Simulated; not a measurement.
# WSe2Na, PBE0: a self-consistent calculation at fixed positions

Program: an electronic-structure code (development build), plane waves with its own PAW datasets. The cell is a known structure type with other elements put in, then strained and with its atoms displaced. It was generated, and needn't be a real material.

## Input

Lengths are in Å, energies in eV and positions fractional. Keys for the starting density, mixing and convergence are left out.

```yaml
crystal:
  lattice:
    - [1.804236, 3.070534, -0.041417]
    - [-1.778239, 3.055525, -0.029861]
    - [-0.032863, -2.128191, 7.449376]
  atoms:
    - { symbol: W, position: [0.962607, 0.990696, 0.012311] }
    - { symbol: Se, position: [0.685737, 0.566434, 0.825138] }
    - { symbol: Na, position: [0.801114, 0.87231, 0.504474] }
    - { symbol: Se, position: [0.417825, 0.423109, 0.184221] }
kpoints:
  mp_grid: { grid: [4, 4, 1], shift: [0, 0, 0] }
magnetization:
  spin_polarized: false
scf:
  occupations: { method: fermi_dirac, width: 0.035 }
hamiltonian:
  pseudopotentials: { kind: paw }
  xc: pbe0
basis:
  ecutwfc: 420
```

## Result

The hybrid ran on the mesh above. Its free energy and density were then corrected to a 6×6×3 mesh, by adding the change that a PBE run showed between the two meshes.

- Free energy: -22810.4207 eV per cell, -5702.6052 eV per atom (its zero depends on the PAW datasets)
- Valence electrons: 55
- k-points at the start of the run: 10
- Spin: not polarised

Electrons near each atom are the smooth valence density's integral over a sphere (radii in Å: W 1.40, Se 1.40, Na 1.40). The spheres may overlap, only waves up to 11 Å⁻¹ are summed, and the values aren't ionic charges.

| Atom | Electrons |
|---|---|
| W 1 | 12.98 |
| Se 2 | 15.52 |
| Na 3 | 8.23 |
| Se 4 | 15.60 |

Long-wave Fourier components of the smooth valence density, as its integral over the cell times exp(-iG·r), in electrons:

| h k l | d, Å | Re | Im |
|---|---|---|---|
| 0 0 1 | 7.424 | 16.8 | -1.11 |
| 0 0 2 | 3.712 | 0.43 | -0.88 |
| 1 0 0 | 3.067 | -4.57 | 12.9 |
| 0 1 0 | 3.049 | -7.75 | 4.61 |
| 1 1 -1 | 3.043 | -5.71 | 1.29 |
| 1 0 -1 | 3.003 | 13.2 | -6.55 |
| 0 1 -1 | 2.974 | 2.95 | -3.87 |
| 1 1 0 | 2.935 | 9.64 | 6.32 |
| 1 1 -2 | 2.710 | -15.5 | 12.7 |
| 1 0 1 | 2.691 | -14.0 | 1.84 |
| 0 1 1 | 2.689 | -13.8 | -4.60 |
| 1 0 -2 | 2.567 | 25.9 | 3.22 |
| 0 1 -2 | 2.541 | 27.1 | 7.55 |
| 1 1 1 | 2.497 | 26.2 | -10.1 |

This state isn't known to be the ground state.
